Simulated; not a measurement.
# K4Mg4Ba2Ni, revPBE: a self-consistent calculation at fixed positions

Program: an electronic-structure code (development build), plane waves with its own PAW datasets. The cell is a crystal's, with a point defect. It was generated, and needn't be a real material.

## Input

Lengths are in Å, energies in eV and positions fractional. Keys for the starting density, mixing and convergence are left out.

```yaml
crystal:
  lattice:
    - [5.233587, -0.001156, -0.016938]
    - [-0.001156, 5.330505, -0.029207]
    - [-0.041023, -0.07074, 12.659928]
  atoms:
    - { symbol: K, position: [0.967964, 0.479731, 0.859451] }
    - { symbol: K, position: [0.506977, 0.979755, 0.145063] }
    - { symbol: Mg, position: [0.026742, 0.9928, 0.007824] }
    - { symbol: Mg, position: [0.491206, 0.495311, 0.000619] }
    - { symbol: Mg, position: [0.960387, 0.49162, 0.623381] }
    - { symbol: Mg, position: [0.511973, 0.992444, 0.370626] }
    - { symbol: Ba, position: [0.015753, 0.479797, 0.235067] }
    - { symbol: Ba, position: [0.500748, 0.012019, 0.733022] }
    - { symbol: K, position: [0.986801, 0.017684, 0.49063] }
    - { symbol: K, position: [0.508535, 0.540454, 0.50405] }
    - { symbol: Ni, position: [0.876268, 0.969283, 0.300179] }
kpoints:
  mp_grid: { grid: [4, 4, 2], shift: [0.0, 0.0, 0.0] }
magnetization:
  spin_polarized: false
scf:
  occupations: { method: gaussian, width: 0.1003 }
  lower_state_search: "off"
hamiltonian:
  pseudopotentials: { kind: paw }
  xc: revpbe
basis:
  ecutwfc: 420
```

## Result

- Free energy: -31615.1811 eV per cell, -2874.1074 eV per atom (its zero depends on the PAW datasets)
- Energy extrapolated to zero smearing: -31615.1524 eV per cell
- Valence electrons: 114
- k-points at the start of the run: 20
- Spin: not polarised

Electrons near each atom are the smooth valence density's integral over a sphere (radii in Å: K 1.40, Mg 1.40, Ba 1.40, Ni 1.38). The spheres may overlap, only waves up to 11 Å⁻¹ are summed, and the values aren't ionic charges.

| Atom | Electrons |
|---|---|
| K 1 | 7.93 |
| K 2 | 8.00 |
| Mg 3 | 8.79 |
| Mg 4 | 8.81 |
| Mg 5 | 8.93 |
| Mg 6 | 9.26 |
| Ba 7 | 7.41 |
| Ba 8 | 7.35 |
| K 9 | 8.05 |
| K 10 | 7.95 |
| Ni 11 | 17.66 |

Long-wave Fourier components of the smooth valence density, as its integral over the cell times exp(-iG·r), in electrons:

| h k l | d, Å | Re | Im |
|---|---|---|---|
| 0 0 1 | 12.659 | -6.26 | -18.1 |
| 0 0 2 | 6.330 | 1.04 | 6.58 |
| 0 1 0 | 5.330 | 16.4 | 2.90 |
| 1 0 0 | 5.234 | 11.3 | 14.5 |
| 0 1 -1 | 4.932 | -10.9 | 24.7 |
| 0 1 1 | 4.893 | -1.81 | -28.2 |
| 1 0 -1 | 4.848 | -10.8 | -5.49 |
| 1 0 1 | 4.825 | 5.89 | -9.09 |
| 0 0 3 | 4.220 | 16.7 | 8.47 |
| 0 1 -2 | 4.100 | -12.0 | -13.5 |
| 0 1 2 | 4.055 | -14.1 | 12.6 |
| 1 0 -2 | 4.046 | -1.91 | -12.7 |
| 1 0 2 | 4.021 | -14.3 | -6.39 |
| 1 -1 0 | 3.735 | 3.04 | 9.91 |

This state isn't known to be the ground state.
